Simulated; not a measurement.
# Nb2Ba2S5, r2SCAN: a self-consistent calculation at fixed positions

Program: an electronic-structure code (development build), plane waves with its own PAW datasets. The cell is a crystal's, with a point defect. It was generated, and needn't be a real material.

## Input

Lengths are in Å, energies in eV and positions fractional. Keys for the starting density, mixing and convergence are left out.

```yaml
crystal:
  lattice:
    - [3.09358, 5.890805, -0.072713]
    - [-3.520747, 6.13743, 0.026932]
    - [-0.083459, -0.022138, 5.561061]
  atoms:
    - { symbol: Nb, position: [0.980557, 0.998386, 0.011013] }
    - { symbol: Nb, position: [0.002672, 0.984247, 0.503706] }
    - { symbol: Ba, position: [0.310013, 0.357329, 0.722044] }
    - { symbol: Ba, position: [0.637146, 0.665982, 0.260777] }
    - { symbol: S, position: [0.159164, 0.189913, 0.207033] }
    - { symbol: S, position: [0.85844, 0.32518, 0.721384] }
    - { symbol: S, position: [0.67169, 0.165007, 0.245774] }
    - { symbol: S, position: [0.174753, 0.66045, 0.246713] }
    - { symbol: S, position: [0.34223, 0.84319, 0.728301] }
kpoints:
  mp_grid: { grid: [3, 3, 3], shift: [0.5, 0.5, 0.5] }
magnetization:
  spin_polarized: false
scf:
  occupations: { method: cold, width: 0.0259 }
  lower_state_search: "off"
hamiltonian:
  pseudopotentials: { kind: paw }
  xc: r2scan
total_charge: -2
basis:
  ecutwfc: 500
```

## Result

- Free energy: -25578.0331 eV per cell, -2842.0037 eV per atom (its zero depends on the PAW datasets)
- Energy extrapolated to zero smearing: -25578.0332 eV per cell
- Valence electrons: 78
- k-points at the start of the run: 14
- Spin: not polarised

Electrons near each atom are the smooth valence density's integral over a sphere (radii in Å: Nb 1.40, Ba 1.40, S 1.32). The spheres may overlap, only waves up to 11 Å⁻¹ are summed, and the values aren't ionic charges.

| Atom | Electrons |
|---|---|
| Nb 1 | 11.81 |
| Nb 2 | 11.85 |
| Ba 3 | 7.40 |
| Ba 4 | 7.41 |
| S 5 | 5.49 |
| S 6 | 5.59 |
| S 7 | 5.79 |
| S 8 | 5.64 |
| S 9 | 5.65 |

Long-wave Fourier components of the smooth valence density, as its integral over the cell times exp(-iG·r), in electrons:

| h k l | d, Å | Re | Im |
|---|---|---|---|
| 1 1 0 | 6.002 | 21.7 | -2.84 |
| 0 1 0 | 5.969 | 15.6 | -3.17 |
| 1 0 0 | 5.613 | 17.0 | -4.49 |
| 0 0 1 | 5.559 | -1.75 | -5.19 |
| 0 1 1 | 4.115 | 6.32 | -3.15 |
| 1 1 -1 | 4.098 | -1.77 | 0.37 |
| 1 1 1 | 4.059 | 0.74 | 0.42 |
| 0 1 -1 | 4.022 | -3.77 | 0.60 |
| 1 0 -1 | 4.011 | -4.67 | 1.33 |
| 1 0 1 | 3.891 | 6.16 | 0.22 |
| 1 2 0 | 3.538 | 21.0 | 3.20 |
| 2 1 0 | 3.316 | 19.2 | 4.46 |
| 1 -1 0 | 3.300 | 13.2 | 3.54 |
| 2 2 0 | 3.001 | 1.81 | 5.53 |

This state isn't known to be the ground state.
